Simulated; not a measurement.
# TiS, HSE06: a self-consistent calculation at fixed positions

Program: an electronic-structure code (development build), plane waves with its own PAW datasets. The cell is a known structure type with other elements put in, at an estimated volume. It was generated, and needn't be a real material.

## Input

Lengths are in Å, energies in eV and positions fractional. Keys for the starting density, mixing and convergence are left out.

```yaml
crystal:
  lattice:
    - [0.0, 2.685574, 2.685574]
    - [2.685574, 0.0, 2.685574]
    - [2.685574, 2.685574, 0.0]
  atoms:
    - { symbol: Ti, position: [0.25, 0.25, 0.25], spin: 1.0 }
    - { symbol: S, position: [0.0, 0.0, 0.0] }
kpoints:
  mp_grid: { grid: [6, 6, 6], shift: [0, 0, 0] }
magnetization:
  spin_polarized: true
scf:
  occupations: { method: fermi_dirac }
hamiltonian:
  pseudopotentials: { kind: paw }
  xc: hse06
basis:
  ecutwfc: 420
```

## Result

- Free energy: -3403.6742 eV per cell, -1701.8371 eV per atom (its zero depends on the PAW datasets)
- Energy extrapolated to zero smearing: -3403.6609 eV per cell
- Valence electrons: 18
- k-points at the start of the run: 16
- Spin: collinear
- Total spin moment of the cell: about 1.1 μB

Electrons near each atom are the smooth valence density's integral over a sphere (radii in Å: Ti 1.40, S 1.32). The spheres may overlap, only waves up to 11 Å⁻¹ are summed, and the values aren't ionic charges. The spin moments are the program's own, from other spheres that don't overlap.

| Atom | Electrons | Spin moment, μB |
|---|---|---|
| Ti 1 | 11.12 | 0.80 |
| S 2 | 5.73 | -0.01 |

Long-wave Fourier components of the smooth valence density, as its integral over the cell times exp(-iG·r), in electrons:

| h k l | d, Å | Re | Im |
|---|---|---|---|
| 0 0 1 | 3.101 | 2.81 | -7.46 |
| 0 1 0 | 3.101 | 2.81 | -7.46 |
| 1 0 0 | 3.101 | 2.81 | -7.46 |
| 1 1 1 | 3.101 | 2.81 | 7.46 |
| 0 1 1 | 2.686 | -4.42 | 0.00 |
| 1 0 1 | 2.686 | -4.42 | 0.00 |
| 1 1 0 | 2.686 | -4.57 | 0.00 |
| 0 1 -1 | 1.899 | 5.23 | 0.00 |
| 1 0 -1 | 1.899 | 5.23 | 0.00 |
| 1 1 2 | 1.899 | 5.02 | 0.00 |
| 1 2 1 | 1.899 | 5.23 | 0.00 |
| 1 -1 0 | 1.899 | 5.02 | 0.00 |
| 2 1 1 | 1.899 | 5.23 | 0.00 |
| 0 1 2 | 1.619 | 0.07 | 3.44 |

This state isn't known to be the ground state. A hybrid can settle in a wrong state on a partly filled d or f shell, so these values are doubtful.
